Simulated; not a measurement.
# F12Ta2Ag, r2SCAN: a self-consistent calculation at fixed positions

Program: an electronic-structure code (development build), plane waves with its own PAW datasets. The cell matches entry 1509318 of the Crystallography Open Database, at 1.045 times its volume per atom.

## Input

Lengths are in Å, energies in eV and positions fractional. Keys for the starting density, mixing and convergence are left out.

```yaml
crystal:
  lattice:
    - [9.178535, 0.0, 0.0]
    - [-1.362328, 2.916316, 4.570797]
    - [-0.140855, -2.63002, 4.570797]
  atoms:
    - { symbol: F, position: [0.1305, 0.73, 0.2429] }
    - { symbol: F, position: [0.8695, 0.27, 0.7571] }
    - { symbol: F, position: [0.2028, 0.2856, 0.628] }
    - { symbol: F, position: [0.7972, 0.7144, 0.372] }
    - { symbol: F, position: [0.436, 0.7349, 0.2823] }
    - { symbol: F, position: [0.564, 0.2651, 0.7177] }
    - { symbol: F, position: [0.3712, 0.2704, 0.2008] }
    - { symbol: F, position: [0.6288, 0.7296, 0.7992] }
    - { symbol: F, position: [0.081, 0.258, 0.1814] }
    - { symbol: F, position: [0.919, 0.742, 0.8186] }
    - { symbol: Ta, position: [0.2694, 0.5109, 0.2237] }
    - { symbol: Ta, position: [0.7306, 0.4891, 0.7763] }
    - { symbol: F, position: [0.2775, 0.7342, 0.8237] }
    - { symbol: F, position: [0.7225, 0.2658, 0.1763] }
    - { symbol: Ag, position: [0.0, 0.0, 0.0] }
kpoints:
  mp_grid: { grid: [2, 4, 4], shift: [0.5, 0.0, 0.0] }
magnetization:
  spin_polarized: false
scf:
  occupations: { method: fermi_dirac }
  lower_state_search: "off"
hamiltonian:
  pseudopotentials: { kind: paw }
  xc: r2scan
basis:
  ecutwfc: 500
```

## Result

- Free energy: -37220.2708 eV per cell, -2481.3514 eV per atom (its zero depends on the PAW datasets)
- Energy extrapolated to zero smearing: -37220.2007 eV per cell
- Valence electrons: 129
- k-points at the start of the run: 16
- Spin: not polarised

Electrons near each atom are the smooth valence density's integral over a sphere (radii in Å: F 0.96, Ta 1.40, Ag 1.40). The spheres may overlap, only waves up to 11 Å⁻¹ are summed, and the values aren't ionic charges.

| Atom | Electrons |
|---|---|
| F 1 | 6.76 |
| F 2 | 6.76 |
| F 3 | 6.76 |
| F 4 | 6.76 |
| F 5 | 6.76 |
| F 6 | 6.76 |
| F 7 | 6.76 |
| F 8 | 6.76 |
| F 9 | 6.76 |
| F 10 | 6.76 |
| Ta 11 | 12.02 |
| Ta 12 | 12.02 |
| F 13 | 6.75 |
| F 14 | 6.75 |
| Ag 15 | 17.96 |

Long-wave Fourier components of the smooth valence density, as its integral over the cell times exp(-iG·r), in electrons:

| h k l | d, Å | Re | Im |
|---|---|---|---|
| 1 0 0 | 8.860 | 15.9 | 0.00 |
| 0 1 0 | 4.807 | -11.7 | 0.00 |
| 1 -1 0 | 4.778 | 17.1 | 0.00 |
| 0 0 1 | 4.676 | 22.5 | 0.00 |
| 0 1 1 | 4.571 | 13.5 | 0.00 |
| 2 0 0 | 4.430 | -10.1 | 0.00 |
| 1 -1 -1 | 4.340 | -8.88 | 0.00 |
| 1 0 1 | 4.312 | -9.21 | 0.00 |
| 1 0 -1 | 3.978 | 39.4 | 0.00 |
| 1 1 1 | 3.832 | 38.0 | 0.00 |
| 1 1 0 | 3.829 | 16.8 | 0.00 |
| 2 -1 0 | 3.785 | 37.7 | 0.00 |
| 2 -1 -1 | 3.454 | 19.3 | 0.00 |
| 2 0 1 | 3.385 | 17.0 | 0.00 |

This state isn't known to be the ground state.
